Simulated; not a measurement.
# Na6Mo2O6N2, a composed functional: a self-consistent calculation at fixed positions

Program: an electronic-structure code (development build), plane waves with its own PAW datasets. The cell matches entry 1533541 of the Crystallography Open Database, at 1.042 times its volume per atom.

## Input

Lengths are in Å, energies in eV and positions fractional. Keys for the starting density, mixing and convergence are left out.

```yaml
crystal:
  lattice:
    - [7.346375, 0.0, 0.0]
    - [0.0, 6.336113, 0.0]
    - [0.0, 0.0, 5.716472]
  atoms:
    - { symbol: Na, position: [0.244, 0.3277, 0.984] }
    - { symbol: Na, position: [0.256, 0.6723, 0.484] }
    - { symbol: Na, position: [0.756, 0.3277, 0.984] }
    - { symbol: Na, position: [0.744, 0.6723, 0.484] }
    - { symbol: Mo, position: [0.0, 0.8257, 0.0] }
    - { symbol: Mo, position: [0.5, 0.1743, 0.5] }
    - { symbol: O, position: [0.2056, 0.6902, 0.8975] }
    - { symbol: O, position: [0.2944, 0.3098, 0.3975] }
    - { symbol: O, position: [0.7944, 0.6902, 0.8975] }
    - { symbol: O, position: [0.7056, 0.3098, 0.3975] }
    - { symbol: Na, position: [0.5, 0.8386, 0.981] }
    - { symbol: Na, position: [0.0, 0.1614, 0.481] }
    - { symbol: "N", position: [0.5, 0.173, 0.8194] }
    - { symbol: "N", position: [0.0, 0.827, 0.3194] }
    - { symbol: O, position: [0.0, 0.101, 0.8975] }
    - { symbol: O, position: [0.5, 0.899, 0.3975] }
kpoints:
  mp_grid: { grid: [3, 3, 3], shift: [0.0, 0.0, 0.5] }
magnetization:
  spin_polarized: false
scf:
  occupations: { method: methfessel_paxton, width: 0.032 }
  lower_state_search: "off"
hamiltonian:
  pseudopotentials: { kind: paw }
  xc: { exchange: pbe, correlation: vwn5 }
basis:
  ecutwfc: 420
```

## Result

- Free energy: -23241.6439 eV per cell, -1452.6027 eV per atom (its zero depends on the PAW datasets)
- Energy extrapolated to zero smearing: -23241.6439 eV per cell
- Valence electrons: 128
- k-points at the start of the run: 8
- Spin: not polarised

Electrons near each atom are the smooth valence density's integral over a sphere (radii in Å: Na 1.40, Mo 1.40, O 0.95, N 1.02). The spheres may overlap, only waves up to 11 Å⁻¹ are summed, and the values aren't ionic charges.

| Atom | Electrons |
|---|---|
| Na 1 | 8.38 |
| Na 2 | 8.38 |
| Na 3 | 8.38 |
| Na 4 | 8.38 |
| Mo 5 | 13.85 |
| Mo 6 | 13.85 |
| O 7 | 5.73 |
| O 8 | 5.73 |
| O 9 | 5.73 |
| O 10 | 5.73 |
| Na 11 | 8.34 |
| Na 12 | 8.34 |
| N 13 | 4.91 |
| N 14 | 4.91 |
| O 15 | 5.73 |
| O 16 | 5.73 |

Long-wave Fourier components of the smooth valence density, as its integral over the cell times exp(-iG·r), in electrons:

| h k l | d, Å | Re | Im |
|---|---|---|---|
| 0 1 0 | 6.336 | 9.47 | 0.00 |
| 1 1 0 | 4.798 | 0.00 | 11.8 |
| 1 -1 0 | 4.798 | 0.00 | -11.8 |
| 1 0 1 | 4.511 | 16.1 | 0.29 |
| 1 0 -1 | 4.511 | 16.1 | -0.29 |
| 0 1 1 | 4.244 | 0.09 | 11.3 |
| 0 1 -1 | 4.244 | -0.09 | 11.3 |
| 1 1 1 | 3.675 | 3.45 | -0.75 |
| 1 1 -1 | 3.675 | 3.45 | 0.75 |
| 1 -1 1 | 3.675 | 3.45 | -0.75 |
| 1 -1 -1 | 3.675 | 3.45 | 0.75 |
| 2 0 0 | 3.673 | 4.54 | 0.00 |
| 2 1 0 | 3.178 | 44.4 | 0.00 |
| 2 -1 0 | 3.178 | 44.4 | 0.00 |

This state isn't known to be the ground state.
